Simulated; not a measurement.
# Se4Ni2, PBE: a self-consistent calculation at fixed positions

Program: an electronic-structure code (development build), plane waves with its own PAW datasets. The cell is a known structure type with other elements put in, at an estimated volume. It was generated, and needn't be a real material.

## Input

Lengths are in Å, energies in eV and positions fractional. Keys for the starting density, mixing and convergence are left out.

```yaml
crystal:
  lattice:
    - [3.89031, 0.0, 0.0]
    - [0.0, 3.89031, 0.0]
    - [0.0, 0.0, 7.967881]
  atoms:
    - { symbol: Se, position: [0.0, 0.5, 0.33] }
    - { symbol: Se, position: [0.5, 0.0, 0.67] }
    - { symbol: Se, position: [0.0, 0.0, 0.0] }
    - { symbol: Se, position: [0.5, 0.5, 0.0] }
    - { symbol: Ni, position: [0.0, 0.5, 0.735] }
    - { symbol: Ni, position: [0.5, 0.0, 0.265] }
kpoints:
  mp_grid: { grid: [5, 5, 3], shift: [0.0, 0.0, 0.0] }
magnetization:
  spin_polarized: false
scf:
  occupations: { method: fermi_dirac }
  lower_state_search: "off"
hamiltonian:
  pseudopotentials: { kind: paw }
  xc: pbe
basis:
  ecutwfc: 420
```

## Result

- Free energy: -33552.8573 eV per cell, -5592.1429 eV per atom (its zero depends on the PAW datasets)
- Energy extrapolated to zero smearing: -33552.7630 eV per cell
- Valence electrons: 100
- k-points at the start of the run: 12
- Spin: not polarised

Electrons near each atom are the smooth valence density's integral over a sphere (radii in Å: Se 1.40, Ni 1.38). The spheres may overlap, only waves up to 11 Å⁻¹ are summed, and the values aren't ionic charges.

| Atom | Electrons |
|---|---|
| Se 1 | 14.70 |
| Se 2 | 14.70 |
| Se 3 | 14.81 |
| Se 4 | 14.81 |
| Ni 5 | 17.04 |
| Ni 6 | 17.04 |

Long-wave Fourier components of the smooth valence density, as the integral over the cell of the density times exp(-iG·r), in electrons:

| h k l | d, Å | Re | Im |
|---|---|---|---|
| 0 0 1 | 7.968 | 12.2 | 0.00 |
| 0 0 2 | 3.984 | -18.1 | 0.00 |
| 0 1 1 | 3.496 | 0.00 | -8.06 |
| 0 1 -1 | 3.496 | 0.00 | 8.06 |
| 1 0 1 | 3.496 | 0.00 | 8.06 |
| 1 0 -1 | 3.496 | 0.00 | -8.06 |
| 0 1 2 | 2.783 | 0.00 | -12.5 |
| 0 1 -2 | 2.783 | 0.00 | 12.5 |
| 1 0 2 | 2.783 | 0.00 | 12.5 |
| 1 0 -2 | 2.783 | 0.00 | -12.5 |
| 1 1 0 | 2.751 | -25.9 | 0.00 |
| 1 -1 0 | 2.751 | -25.9 | 0.00 |
| 0 0 3 | 2.656 | 46.7 | 0.00 |
| 1 1 1 | 2.600 | 31.3 | 0.00 |

This state isn't known to be the ground state. Spin polarisation was switched off, and a magnetic state may lie much lower.
